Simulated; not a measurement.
# Na4HgP2, RPBE: a self-consistent calculation at fixed positions

Program: an electronic-structure code (development build), plane waves with its own PAW datasets. The cell is strained, with displaced atoms. It was generated, and needn't be a real material.

## Input

Lengths are in Å, energies in eV and positions fractional. Keys for the starting density, mixing and convergence are left out.

```yaml
crystal:
  lattice:
    - [5.023235, -0.007472, 0.011045]
    - [-2.518089, 4.371973, 0.049646]
    - [0.023022, -2.804257, 8.365968]
  atoms:
    - { symbol: Na, position: [0.203217, 0.409245, 0.616411] }
    - { symbol: Na, position: [0.786155, 0.576452, 0.37738] }
    - { symbol: Hg, position: [0.005461, 0.988555, 0.983453] }
    - { symbol: P, position: [0.090737, 0.153685, 0.263306] }
    - { symbol: P, position: [0.87291, 0.791429, 0.719982] }
    - { symbol: Na, position: [0.420643, 0.8239, 0.206877] }
    - { symbol: Na, position: [0.617018, 0.214623, 0.807465] }
kpoints:
  mp_grid: { grid: [4, 4, 2], shift: [0.5, 0.0, 0.0] }
magnetization:
  spin_polarized: false
scf:
  occupations: { method: fermi_dirac }
  lower_state_search: "off"
hamiltonian:
  pseudopotentials: { kind: paw }
  xc: rpbe
basis:
  ecutwfc: 420
```

## Result

- Free energy: -21304.6451 eV per cell, -3043.5207 eV per atom (its zero depends on the PAW datasets)
- Energy extrapolated to zero smearing: -21304.6448 eV per cell
- Valence electrons: 66
- k-points at the start of the run: 16
- Spin: not polarised

Electrons near each atom are the smooth valence density's integral over a sphere (radii in Å: Na 1.40, Hg 1.40, P 1.39). The spheres may overlap, only waves up to 11 Å⁻¹ are summed, and the values aren't ionic charges.

| Atom | Electrons |
|---|---|
| Na 1 | 8.25 |
| Na 2 | 8.26 |
| Hg 3 | 18.88 |
| P 4 | 4.52 |
| P 5 | 4.67 |
| Na 6 | 8.28 |
| Na 7 | 8.27 |

Long-wave Fourier components of the smooth valence density, as its integral over the cell times exp(-iG·r), in electrons:

| h k l | d, Å | Re | Im |
|---|---|---|---|
| 0 0 1 | 8.401 | 10.2 | 1.37 |
| 1 -1 0 | 4.303 | 13.1 | -2.08 |
| 1 0 0 | 4.297 | 12.4 | 1.60 |
| 0 1 -1 | 4.285 | 13.6 | 1.16 |
| 0 0 2 | 4.200 | -2.17 | 3.64 |
| 0 1 0 | 4.159 | 10.1 | 0.39 |
| 1 -1 1 | 4.109 | 8.94 | -0.33 |
| 1 0 -1 | 4.090 | 10.1 | -2.39 |
| 1 0 1 | 3.607 | 5.86 | 2.57 |
| 1 -1 -1 | 3.600 | 6.35 | -3.40 |
| 0 1 -2 | 3.547 | 5.23 | -1.74 |
| 0 1 1 | 3.343 | 36.2 | -0.02 |
| 1 -1 2 | 3.283 | 36.2 | 0.34 |
| 1 0 -2 | 3.266 | 36.2 | -3.71 |

This state isn't known to be the ground state.
